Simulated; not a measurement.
# HfSi2, PBE: a self-consistent calculation at fixed positions

Program: an electronic-structure code (development build), plane waves with its own PAW datasets. The cell is a known structure type with other elements put in, at an estimated volume. It was generated, and needn't be a real material.

## Input

Lengths are in Å, energies in eV and positions fractional. Keys for the starting density, mixing and convergence are left out.

```yaml
crystal:
  lattice:
    - [3.656274, 0.0, 0.0]
    - [-1.828137, 3.166426, 0.0]
    - [0.0, 0.0, 4.052176]
  atoms:
    - { symbol: Hf, position: [0.0, 0.0, 0.0] }
    - { symbol: Si, position: [0.3333, 0.6667, 0.5] }
    - { symbol: Si, position: [0.6666, 0.3333, 0.5] }
kpoints:
  mp_grid: { grid: [6, 6, 5], shift: [0.0, 0.0, 0.0] }
magnetization:
  spin_polarized: false
scf:
  occupations: { method: fermi_dirac }
  lower_state_search: "off"
hamiltonian:
  pseudopotentials: { kind: paw }
  xc: pbe
basis:
  ecutwfc: 420
```

## Result

- Free energy: -16992.3016 eV per cell, -5664.1005 eV per atom (its zero depends on the PAW datasets)
- Energy extrapolated to zero smearing: -16992.2745 eV per cell
- Valence electrons: 34
- k-points at the start of the run: 39
- Spin: not polarised

Electrons near each atom are the smooth valence density's integral over a sphere (radii in Å: Hf 1.40, Si 1.40). The spheres may overlap, only waves up to 11 Å⁻¹ are summed, and the values aren't ionic charges.

| Atom | Electrons |
|---|---|
| Hf 1 | 23.97 |
| Si 2 | 4.31 |
| Si 3 | 4.31 |

Long-wave Fourier components of the smooth valence density, as its integral over the cell times exp(-iG·r), in electrons:

| h k l | d, Å | Re | Im |
|---|---|---|---|
| 0 0 1 | 4.052 | 16.3 | 0.00 |
| 1 0 0 | 3.166 | 16.7 | 0.00 |
| 1 -1 0 | 3.166 | 16.7 | 0.00 |
| 0 1 0 | 3.166 | 16.7 | 0.00 |
| 1 0 1 | 2.495 | 15.7 | 0.00 |
| 1 0 -1 | 2.495 | 15.7 | 0.00 |
| 1 -1 1 | 2.495 | 15.7 | 0.00 |
| 1 -1 -1 | 2.495 | 15.7 | 0.00 |
| 0 1 1 | 2.495 | 15.7 | 0.00 |
| 0 1 -1 | 2.495 | 15.7 | 0.00 |
| 0 0 2 | 2.026 | 12.5 | 0.00 |
| 2 -1 0 | 1.828 | 10.6 | 0.00 |
| 1 1 0 | 1.828 | 10.6 | 0.00 |
| 1 -2 0 | 1.828 | 10.6 | 0.00 |

This state isn't known to be the ground state.
